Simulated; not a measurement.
# Mg2Pd4, a composed functional: a self-consistent calculation at fixed positions

Program: an electronic-structure code (development build), plane waves with its own PAW datasets. The cell is a known structure type with other elements put in, at an estimated volume. It was generated, and needn't be a real material.

## Input

Lengths are in Å, energies in eV and positions fractional. Keys for the starting density, mixing and convergence are left out.

```yaml
crystal:
  lattice:
    - [0.0, 3.602296, 3.602296]
    - [3.602296, 0.0, 3.602296]
    - [3.602296, 3.602296, 0.0]
  atoms:
    - { symbol: Mg, position: [0.375, 0.375, 0.375] }
    - { symbol: Mg, position: [0.625, 0.625, 0.625] }
    - { symbol: Pd, position: [0.0, 0.0, 0.0] }
    - { symbol: Pd, position: [0.5, 0.0, 0.0] }
    - { symbol: Pd, position: [0.0, 0.0, 0.5] }
    - { symbol: Pd, position: [0.0, 0.5, 0.0] }
kpoints:
  mp_grid: { grid: [3, 3, 3], shift: [0, 0, 0] }
magnetization:
  spin_polarized: false
scf:
  occupations: { method: fermi_dirac }
hamiltonian:
  pseudopotentials: { kind: paw }
  xc:
    exchange: pbe
    correlation: pbe
    exx: [{ coeff: 0.151, omega: 1.1 }, { coeff: 0.054 }]
basis:
  ecutwfc: 420
```

## Result

The hybrid ran on the mesh above. Its free energy and density were then corrected to a 4×4×4 mesh, by adding the change that a PBE run showed between the two meshes.

- Free energy: -31746.9169 eV per cell, -5291.1528 eV per atom (its zero depends on the PAW datasets)
- Valence electrons: 92
- k-points at the start of the run: 4
- Spin: not polarised

Electrons near each atom are the smooth valence density's integral over a sphere (radii in Å: Mg 1.40, Pd 1.40). The spheres may overlap, only waves up to 11 Å⁻¹ are summed, and the values aren't ionic charges.

| Atom | Electrons |
|---|---|
| Mg 1 | 8.94 |
| Mg 2 | 8.94 |
| Pd 3 | 17.64 |
| Pd 4 | 17.64 |
| Pd 5 | 17.64 |
| Pd 6 | 17.64 |

Long-wave Fourier components of the smooth valence density, as the integral over the cell of the density times exp(-iG·r), in electrons:

| h k l | d, Å | Re | Im |
|---|---|---|---|
| 0 0 1 | 4.160 | 17.1 | 0.00 |
| 0 1 0 | 4.160 | 17.1 | 0.00 |
| 1 0 0 | 4.160 | 17.1 | 0.00 |
| 1 1 1 | 4.160 | -17.1 | 0.00 |
| 0 1 -1 | 2.547 | 13.0 | 0.00 |
| 1 0 -1 | 2.547 | 13.0 | 0.00 |
| 1 1 2 | 2.547 | -13.0 | 0.00 |
| 1 2 1 | 2.547 | -13.0 | 0.00 |
| 1 -1 0 | 2.547 | 13.0 | 0.00 |
| 2 1 1 | 2.547 | -13.0 | 0.00 |
| 0 1 2 | 2.172 | 25.2 | 0.00 |
| 0 2 1 | 2.172 | 25.2 | 0.00 |
| 1 0 2 | 2.172 | 25.2 | 0.00 |
| 1 1 -1 | 2.172 | -25.2 | 0.00 |

This state isn't known to be the ground state.
